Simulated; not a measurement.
# CsCrP2S7, a composed functional: a self-consistent calculation at fixed positions

Program: an electronic-structure code (development build), plane waves with its own PAW datasets. The cell is strained, with displaced atoms. It was generated, and needn't be a real material.

## Input

Lengths are in Å, energies in eV and positions fractional. Keys for the starting density, mixing and convergence are left out.

```yaml
crystal:
  lattice:
    - [4.237168, 4.712079, 0.000118]
    - [4.238025, -4.71285, -0.00577]
    - [0.882363, -0.004207, -6.602726]
  atoms:
    - { symbol: Cs, position: [0.880668, 0.091537, 0.015367] }
    - { symbol: Cr, position: [0.473247, 0.526045, 0.488801] }
    - { symbol: P, position: [0.944177, 0.646052, 0.550591] }
    - { symbol: P, position: [0.320963, 0.078731, 0.429484] }
    - { symbol: S, position: [0.683991, 0.640247, 0.794473] }
    - { symbol: S, position: [0.38591, 0.332895, 0.244027] }
    - { symbol: S, position: [0.873884, 0.554921, 0.308334] }
    - { symbol: S, position: [0.505263, 0.160892, 0.658733] }
    - { symbol: S, position: [0.187342, 0.538671, 0.685827] }
    - { symbol: S, position: [0.434546, 0.811174, 0.291204] }
    - { symbol: S, position: [0.034923, 0.991346, 0.496443] }
kpoints:
  mp_grid: { grid: [3, 3, 3], shift: [0.5, 0.5, 0.0] }
magnetization:
  spin_polarized: false
scf:
  occupations: { method: fermi_dirac, width: 0.0227 }
  lower_state_search: "off"
hamiltonian:
  pseudopotentials: { kind: paw }
  xc:
    exchange: { pbe: { weight: 1.0, kappa: 0.732, mu: 0.2466 } }
    correlation: lyp
basis:
  ecutwfc: 420
```

## Result

- Free energy: -16952.5903 eV per cell, -1541.1446 eV per atom (its zero depends on the PAW datasets)
- Energy extrapolated to zero smearing: -16952.5793 eV per cell
- Valence electrons: 75
- k-points at the start of the run: 14
- Spin: not polarised

Electrons near each atom are the smooth valence density's integral over a sphere (radii in Å: Cs 1.40, Cr 1.40, P 1.39, S 1.32). The spheres may overlap, only waves up to 11 Å⁻¹ are summed, and the values aren't ionic charges.

| Atom | Electrons |
|---|---|
| Cs 1 | 6.68 |
| Cr 2 | 13.80 |
| P 3 | 5.70 |
| P 4 | 6.04 |
| S 5 | 5.26 |
| S 6 | 5.70 |
| S 7 | 5.67 |
| S 8 | 5.42 |
| S 9 | 5.63 |
| S 10 | 5.49 |
| S 11 | 5.83 |

Long-wave Fourier components of the smooth valence density, as its integral over the cell times exp(-iG·r), in electrons:

| h k l | d, Å | Re | Im |
|---|---|---|---|
| 0 0 1 | 6.602 | -24.3 | -2.96 |
| 0 1 0 | 6.271 | -11.4 | 2.67 |
| 1 0 0 | 6.271 | -10.6 | -2.34 |
| 0 1 1 | 4.793 | 10.6 | -7.04 |
| 1 0 1 | 4.788 | 7.50 | 12.3 |
| 1 -1 0 | 4.713 | 13.9 | -1.70 |
| 1 0 -1 | 4.338 | 13.5 | 7.18 |
| 0 1 -1 | 4.335 | 12.3 | -3.37 |
| 1 1 0 | 4.200 | 6.48 | 2.16 |
| 1 -1 -1 | 3.838 | -6.99 | 7.97 |
| 1 -1 1 | 3.833 | -8.32 | 5.96 |
| 1 1 1 | 3.779 | -9.38 | -2.00 |
| 1 1 -1 | 3.348 | -0.44 | 0.05 |
| 0 0 2 | 3.301 | 5.27 | 1.35 |

This state isn't known to be the ground state.
